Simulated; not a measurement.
# K3Ag3As2, r2SCAN: a self-consistent calculation at fixed positions

Program: an electronic-structure code (development build), plane waves with its own PAW datasets. The cell is a slab in vacuum. It was generated, and needn't be a real material.

## Input

Lengths are in Å, energies in eV and positions fractional. Keys for the starting density, mixing and convergence are left out.

```yaml
crystal:
  lattice:
    - [5.917219, 0.0, 0.0]
    - [-0.132584, -9.702484, 0.0]
    - [0.0, 0.0, 19.19662514]
  atoms:
    - { symbol: K, position: [0.093783, 0.40031, 0.44589106] }
    - { symbol: Ag, position: [0.611447, 0.913101, 0.4445748] }
    - { symbol: Ag, position: [0.812739, 0.7294, 0.54312945] }
    - { symbol: Ag, position: [0.338251, 0.746579, 0.5369746] }
    - { symbol: K, position: [0.125315, 0.068177, 0.51883974] }
    - { symbol: K, position: [0.598628, 0.401704, 0.55721384] }
    - { symbol: As, position: [0.604035, 0.205216, 0.44278616] }
    - { symbol: As, position: [0.603848, 0.676025, 0.44947572] }
kpoints:
  mp_grid: { grid: [3, 2, 1], shift: [0.5, 0.0, 0.0] }
magnetization:
  spin_polarized: false
scf:
  occupations: { method: fermi_dirac }
  lower_state_search: "off"
hamiltonian:
  pseudopotentials: { kind: paw }
  xc: r2scan
efield:
  axis: 3
  dipole_correction: true
basis:
  ecutwfc: 500
```

## Result

- Free energy: -37165.7093 eV per cell, -4645.7137 eV per atom (its zero depends on the PAW datasets)
- Energy extrapolated to zero smearing: -37165.5909 eV per cell
- Valence electrons: 114
- k-points at the start of the run: 4
- Spin: not polarised

Electrons near each atom are the smooth valence density's integral over a sphere (radii in Å: K 1.40, Ag 1.40, As 1.40). The spheres may overlap, only waves up to 11 Å⁻¹ are summed, and the values aren't ionic charges.

| Atom | Electrons |
|---|---|
| K 1 | 7.80 |
| Ag 2 | 18.12 |
| Ag 3 | 18.18 |
| Ag 4 | 18.07 |
| K 5 | 7.82 |
| K 6 | 7.87 |
| As 7 | 13.85 |
| As 8 | 14.39 |

Long-wave Fourier components of the smooth valence density, as its integral over the cell times exp(-iG·r), in electrons:

| h k l | d, Å | Re | Im |
|---|---|---|---|
| 0 0 1 | 19.197 | -107 | -5.88 |
| 0 1 0 | 9.703 | 4.59 | 31.6 |
| 0 0 2 | 9.598 | 89.0 | 10.1 |
| 0 1 1 | 8.659 | -10.8 | -35.2 |
| 0 1 -1 | 8.659 | 1.79 | -25.8 |
| 0 1 2 | 6.824 | 16.0 | 35.5 |
| 0 1 -2 | 6.824 | -7.46 | 18.7 |
| 0 0 3 | 6.399 | -63.0 | -11.7 |
| 1 0 0 | 5.917 | -31.7 | 23.7 |
| 1 0 1 | 5.654 | 35.3 | -14.0 |
| 1 0 -1 | 5.654 | 23.3 | -29.3 |
| 0 1 3 | 5.342 | -19.7 | -32.3 |
| 0 1 -3 | 5.342 | 11.8 | -11.5 |
| 1 -1 0 | 5.082 | 2.64 | 11.4 |

This state isn't known to be the ground state.
